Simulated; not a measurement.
# TiCa7F16, PBE +U: a self-consistent calculation at fixed positions

Program: an electronic-structure code (development build), plane waves with its own PAW datasets. The cell is a crystal's, with a point defect. It was generated, and needn't be a real material.

## Input

Lengths are in Å, energies in eV and positions fractional. Keys for the starting density, mixing and convergence are left out.

```yaml
crystal:
  lattice:
    - [0.0, 5.43633905, 5.43633905]
    - [5.43633905, 0.0, 5.43633905]
    - [5.43633905, 5.43633905, 0.0]
  atoms:
    - { symbol: Ti, position: [0.0, 0.0, 0.0], spin: 1.0 }
    - { symbol: Ca, position: [0.0, 0.0, 0.5] }
    - { symbol: Ca, position: [0.0, 0.5, 0.0] }
    - { symbol: Ca, position: [0.0, 0.5, 0.5] }
    - { symbol: Ca, position: [0.5, 0.0, 0.0] }
    - { symbol: Ca, position: [0.5, 0.0, 0.5] }
    - { symbol: Ca, position: [0.5, 0.5, 0.0] }
    - { symbol: Ca, position: [0.5, 0.5, 0.5] }
    - { symbol: F, position: [0.130688862, 0.130688862, 0.130688862] }
    - { symbol: F, position: [0.130688862, 0.130688862, 0.607933413] }
    - { symbol: F, position: [0.130688862, 0.607933413, 0.130688862] }
    - { symbol: F, position: [0.125, 0.625, 0.625] }
    - { symbol: F, position: [0.607933413, 0.130688862, 0.130688862] }
    - { symbol: F, position: [0.625, 0.125, 0.625] }
    - { symbol: F, position: [0.625, 0.625, 0.125] }
    - { symbol: F, position: [0.625, 0.625, 0.625] }
    - { symbol: F, position: [0.375, 0.375, 0.375] }
    - { symbol: F, position: [0.375, 0.375, 0.875] }
    - { symbol: F, position: [0.375, 0.875, 0.375] }
    - { symbol: F, position: [0.392066587, 0.869311138, 0.869311138] }
    - { symbol: F, position: [0.875, 0.375, 0.375] }
    - { symbol: F, position: [0.869311138, 0.392066587, 0.869311138] }
    - { symbol: F, position: [0.869311138, 0.869311138, 0.392066587] }
    - { symbol: F, position: [0.869311138, 0.869311138, 0.869311138] }
kpoints:
  mp_grid: { grid: [3, 3, 3], shift: [0.0, 0.0, 0.0] }
magnetization:
  spin_polarized: true
scf:
  occupations: { method: gaussian, width: 0.0718 }
hamiltonian:
  pseudopotentials: { kind: paw }
  xc: pbe
  hubbard:
    projectors: all-electron-ortho-atomic
    sites: [{ species: Ti, l: d, u_eff: 5.83 }]
basis:
  ecutwfc: 420
total_charge: 1
```

## Result

- Free energy: -28200.5306 eV per cell, -1175.0221 eV per atom (its zero depends on the PAW datasets)
- Energy extrapolated to zero smearing: -28200.5306 eV per cell
- Valence electrons: 193
- k-points at the start of the run: 14 (the crystal's symmetry wasn't imposed)
- Spin: collinear
- Total spin moment of the cell: about 1.0 μB

Electrons near each atom are the smooth valence density's integral over a sphere (radii in Å: Ti 1.40, Ca 1.40, F 0.96). The spheres may overlap, only waves up to 11 Å⁻¹ are summed, and the values aren't ionic charges. The spin moments are the program's own, from other spheres that don't overlap.

| Atom | Electrons | Spin moment, μB |
|---|---|---|
| Ti 1 | 9.86 | 0.90 |
| Ca 2 | 8.56 | 0.00 |
| Ca 3 | 8.56 | 0.00 |
| Ca 4 | 8.55 | 0.00 |
| Ca 5 | 8.55 | 0.00 |
| Ca 6 | 8.56 | 0.00 |
| Ca 7 | 8.56 | 0.00 |
| Ca 8 | 8.52 | 0.00 |
| F 9 | 6.71 | -0.01 |
| F 10 | 6.71 | -0.01 |
| F 11 | 6.71 | -0.01 |
| F 12 | 6.74 | 0.00 |
| F 13 | 6.71 | -0.01 |
| F 14 | 6.74 | 0.00 |
| F 15 | 6.74 | 0.00 |
| F 16 | 6.74 | 0.00 |
| F 17 | 6.74 | 0.00 |
| F 18 | 6.74 | 0.00 |
| F 19 | 6.74 | 0.00 |
| F 20 | 6.71 | -0.01 |
| F 21 | 6.74 | 0.00 |
| F 22 | 6.71 | -0.01 |
| F 23 | 6.71 | -0.01 |
| F 24 | 6.71 | -0.01 |

Eigenvalues of the Hubbard occupation matrices (spin up; spin down):

- Ti 1 3d: 0.04 0.10 0.13 0.13 0.99; 0.02 0.03 0.09 0.10 0.10

Long-wave Fourier components of the smooth valence density, as its integral over the cell times exp(-iG·r), in electrons:

| h k l | d, Å | Re | Im |
|---|---|---|---|
| 0 0 1 | 6.277 | -0.56 | 0.00 |
| 0 1 0 | 6.277 | -0.56 | 0.00 |
| 1 0 0 | 6.277 | -0.56 | 0.00 |
| 1 1 1 | 6.277 | -0.56 | 0.00 |
| 0 1 1 | 5.436 | -2.19 | 0.00 |
| 1 0 1 | 5.436 | -2.24 | 0.00 |
| 1 1 0 | 5.436 | -2.24 | 0.00 |
| 0 1 -1 | 3.844 | 1.58 | 0.00 |
| 1 0 -1 | 3.844 | 1.67 | 0.00 |
| 1 1 2 | 3.844 | 1.67 | 0.00 |
| 1 2 1 | 3.844 | 1.67 | 0.00 |
| 1 -1 0 | 3.844 | 1.67 | 0.00 |
| 2 1 1 | 3.844 | 1.58 | 0.00 |
| 0 1 2 | 3.278 | 1.18 | 0.00 |

This state isn't known to be the ground state.
